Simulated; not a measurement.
# In4Sr2As4, PBE: a self-consistent calculation at fixed positions

Program: an electronic-structure code (development build), plane waves with its own PAW datasets. The cell matches entry 7707646 of the Crystallography Open Database, at 1.009 times its volume per atom.

## Input

Lengths are in Å, energies in eV and positions fractional. Keys for the starting density, mixing and convergence are left out.

```yaml
crystal:
  lattice:
    - [2.117215, 3.667122, 0.0]
    - [-2.117215, 3.667122, 0.0]
    - [0.0, 0.0, 18.162459]
  atoms:
    - { symbol: In, position: [0.33333, 0.33334, 0.1736] }
    - { symbol: In, position: [0.66667, 0.66666, 0.6736] }
    - { symbol: In, position: [0.33333, 0.33334, 0.3264] }
    - { symbol: In, position: [0.66667, 0.66666, 0.8264] }
    - { symbol: Sr, position: [0.0, 0.0, 0.0] }
    - { symbol: Sr, position: [0.0, 0.0, 0.5] }
    - { symbol: As, position: [0.33333, 0.33334, 0.60916] }
    - { symbol: As, position: [0.66667, 0.66666, 0.10916] }
    - { symbol: As, position: [0.33333, 0.33334, 0.89084] }
    - { symbol: As, position: [0.66667, 0.66666, 0.39084] }
kpoints:
  mp_grid: { grid: [5, 5, 1], shift: [0.0, 0.0, 0.5] }
magnetization:
  spin_polarized: false
scf:
  occupations: { method: fermi_dirac }
  lower_state_search: "off"
hamiltonian:
  pseudopotentials: { kind: paw }
  xc: pbe
basis:
  ecutwfc: 420
```

## Result

- Free energy: -48910.4921 eV per cell, -4891.0492 eV per atom (its zero depends on the PAW datasets)
- Energy extrapolated to zero smearing: -48910.4918 eV per cell
- Valence electrons: 132
- k-points at the start of the run: 5
- Spin: not polarised

Electrons near each atom are the smooth valence density's integral over a sphere (radii in Å: In 1.40, Sr 1.40, As 1.40). The spheres may overlap, only waves up to 11 Å⁻¹ are summed, and the values aren't ionic charges.

| Atom | Electrons |
|---|---|
| In 1 | 11.48 |
| In 2 | 11.48 |
| In 3 | 11.48 |
| In 4 | 11.48 |
| Sr 5 | 8.05 |
| Sr 6 | 8.05 |
| As 7 | 14.15 |
| As 8 | 14.15 |
| As 9 | 14.15 |
| As 10 | 14.15 |

Long-wave Fourier components of the smooth valence density, as its integral over the cell times exp(-iG·r), in electrons:

| h k l | d, Å | Re | Im |
|---|---|---|---|
| 0 0 2 | 9.081 | 1.43 | 0.00 |
| 0 0 4 | 4.541 | -45.8 | 0.00 |
| 0 1 0 | 3.667 | -29.2 | 0.00 |
| 1 0 0 | 3.667 | -29.2 | 0.00 |
| 1 1 0 | 3.667 | -29.2 | 0.00 |
| 0 1 1 | 3.595 | -1.97 | 0.00 |
| 0 1 -1 | 3.595 | 1.97 | 0.00 |
| 1 0 1 | 3.595 | -1.97 | 0.00 |
| 1 0 -1 | 3.595 | 1.97 | 0.00 |
| 1 1 1 | 3.595 | 1.97 | 0.00 |
| 1 1 -1 | 3.595 | -1.97 | 0.00 |
| 0 1 2 | 3.400 | 15.9 | 0.00 |
| 0 1 -2 | 3.400 | 15.9 | 0.00 |
| 1 0 2 | 3.400 | 15.9 | 0.00 |

This state isn't known to be the ground state.
